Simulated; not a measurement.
# O6Zn2Ge2, r2SCAN: a self-consistent calculation at fixed positions

Program: an electronic-structure code (development build), plane waves with its own PAW datasets. The cell is a known structure type with other elements put in, then strained and with its atoms displaced. It was generated, and needn't be a real material.

## Input

Lengths are in Å, energies in eV and positions fractional. Keys for the starting density, mixing and convergence are left out.

```yaml
crystal:
  lattice:
    - [2.455426, 4.202308, -0.01876]
    - [-2.354022, 4.143762, -0.015721]
    - [-0.036768, -2.801454, 4.760149]
  atoms:
    - { symbol: O, position: [0.546819, 0.956573, 0.711435] }
    - { symbol: O, position: [0.192453, 0.589426, 0.72559] }
    - { symbol: O, position: [0.955611, 0.190884, 0.703722] }
    - { symbol: O, position: [0.462495, 0.02662, 0.285628] }
    - { symbol: O, position: [0.789358, 0.46573, 0.296232] }
    - { symbol: O, position: [0.027126, 0.81755, 0.286765] }
    - { symbol: Zn, position: [0.378407, 0.347109, 0.067135] }
    - { symbol: Zn, position: [0.577209, 0.623569, 0.878555] }
    - { symbol: Ge, position: [0.144556, 0.161812, 0.47664] }
    - { symbol: Ge, position: [0.860196, 0.811034, 0.513733] }
kpoints:
  mp_grid: { grid: [5, 5, 4], shift: [0.5, 0.5, 0.5] }
magnetization:
  spin_polarized: false
scf:
  occupations: { method: fermi_dirac }
  lower_state_search: "off"
hamiltonian:
  pseudopotentials: { kind: paw }
  xc: r2scan
basis:
  ecutwfc: 500
```

## Result

- Free energy: -18667.4359 eV per cell, -1866.7436 eV per atom (its zero depends on the PAW datasets)
- Energy extrapolated to zero smearing: -18667.4359 eV per cell
- Valence electrons: 88
- k-points at the start of the run: 50
- Spin: not polarised

Electrons near each atom are the smooth valence density's integral over a sphere (radii in Å: O 0.95, Zn 1.40, Ge 1.40). The spheres may overlap, only waves up to 11 Å⁻¹ are summed, and the values aren't ionic charges.

| Atom | Electrons |
|---|---|
| O 1 | 5.85 |
| O 2 | 6.05 |
| O 3 | 5.91 |
| O 4 | 5.84 |
| O 5 | 6.02 |
| O 6 | 5.95 |
| Zn 7 | 11.29 |
| Zn 8 | 11.86 |
| Ge 9 | 15.32 |
| Ge 10 | 16.36 |

Long-wave Fourier components of the smooth valence density, as its integral over the cell times exp(-iG·r), in electrons:

| h k l | d, Å | Re | Im |
|---|---|---|---|
| 0 0 1 | 4.748 | -14.1 | 2.16 |
| 1 0 0 | 4.032 | 1.51 | -1.34 |
| 1 1 -1 | 4.013 | 4.76 | -0.53 |
| 0 1 0 | 3.957 | 2.27 | 1.78 |
| 1 0 -1 | 3.633 | -22.8 | -0.76 |
| 1 1 0 | 3.587 | -10.4 | -0.44 |
| 0 1 -1 | 3.573 | -13.4 | -0.27 |
| 1 1 -2 | 2.720 | -22.8 | 1.43 |
| 1 0 1 | 2.712 | -24.8 | -5.49 |
| 0 1 1 | 2.691 | -22.8 | -4.98 |
| 2 1 -1 | 2.433 | 19.5 | 2.85 |
| 1 -1 0 | 2.404 | 20.4 | -1.45 |
| 1 2 -1 | 2.383 | 20.2 | 5.75 |
| 0 0 2 | 2.374 | 1.35 | 3.27 |

This state isn't known to be the ground state.
